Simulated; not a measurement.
# Y7P7, r2SCAN: a self-consistent calculation at fixed positions

Program: an electronic-structure code (development build), plane waves with its own PAW datasets. The cell is a slab in vacuum. It was generated, and needn't be a real material.

## Input

Lengths are in Å, energies in eV and positions fractional. Keys for the starting density, mixing and convergence are left out.

```yaml
crystal:
  lattice:
    - [3.995879, 0.0, 0.0]
    - [2.058214, -3.454975, 0.0]
    - [0.0, 0.0, 33.088933]
  atoms:
    - { symbol: "Y", position: [0.394127, 0.356599, 0.024128] }
    - { symbol: "Y", position: [0.023885, 0.144465, 0.122208] }
    - { symbol: "Y", position: [0.635777, 0.809027, 0.223141] }
    - { symbol: "Y", position: [0.273281, 0.501591, 0.319296] }
    - { symbol: "Y", position: [0.92349, 0.085516, 0.418786] }
    - { symbol: "Y", position: [0.602917, 0.800016, 0.515029] }
    - { symbol: "Y", position: [0.167916, 0.527773, 0.615014] }
    - { symbol: P, position: [0.717734, 0.756132, 0.079592] }
    - { symbol: P, position: [0.339373, 0.471346, 0.170648] }
    - { symbol: P, position: [0.992849, 0.15808, 0.268927] }
    - { symbol: P, position: [0.567154, 0.869077, 0.365343] }
    - { symbol: P, position: [0.267563, 0.526445, 0.470283] }
    - { symbol: P, position: [0.830389, 0.197012, 0.566999] }
    - { symbol: P, position: [0.535, 0.867845, 0.667831] }
kpoints:
  mp_grid: { grid: [5, 5, 1], shift: [0.0, 0.5, 0.0] }
magnetization:
  spin_polarized: false
scf:
  occupations: { method: fermi_dirac, width: 0.0151 }
  lower_state_search: "off"
hamiltonian:
  pseudopotentials: { kind: paw }
  xc: r2scan
basis:
  ecutwfc: 500
```

## Result

- Free energy: -32351.5327 eV per cell, -2310.8238 eV per atom (its zero depends on the PAW datasets)
- Energy extrapolated to zero smearing: -32351.5280 eV per cell
- Valence electrons: 112
- k-points at the start of the run: 13
- Spin: not polarised

Electrons near each atom are the smooth valence density's integral over a sphere (radii in Å: Y 1.40, P 1.39). The spheres may overlap, only waves up to 11 Å⁻¹ are summed, and the values aren't ionic charges.

| Atom | Electrons |
|---|---|
| Y 1 | 8.69 |
| Y 2 | 8.97 |
| Y 3 | 8.88 |
| Y 4 | 8.90 |
| Y 5 | 8.88 |
| Y 6 | 8.92 |
| Y 7 | 8.85 |
| P 8 | 4.71 |
| P 9 | 4.65 |
| P 10 | 4.74 |
| P 11 | 4.71 |
| P 12 | 4.78 |
| P 13 | 4.66 |
| P 14 | 4.11 |

Long-wave Fourier components of the smooth valence density, as the integral over the cell of the density times exp(-iG·r), in electrons:

| h k l | d, Å | Re | Im |
|---|---|---|---|
| 0 0 1 | 33.089 | -21.7 | -36.9 |
| 0 0 2 | 16.544 | 10.8 | -20.9 |
| 0 0 3 | 11.030 | 3.10 | -0.17 |
| 0 0 4 | 8.272 | -3.98 | -7.67 |
| 0 0 5 | 6.618 | 2.59 | -8.40 |
| 0 0 6 | 5.515 | 3.30 | 1.63 |
| 0 0 7 | 4.727 | -1.45 | -3.01 |
| 0 0 8 | 4.136 | 7.58 | -3.26 |
| 0 0 9 | 3.676 | 6.25 | 1.61 |
| 1 1 0 | 3.485 | -3.85 | 5.97 |
| 1 1 1 | 3.466 | -2.40 | -3.33 |
| 1 1 -1 | 3.466 | 1.84 | 1.12 |
| 0 1 0 | 3.455 | -1.99 | 1.56 |
| 0 1 1 | 3.436 | -2.92 | -12.5 |

This state isn't known to be the ground state.
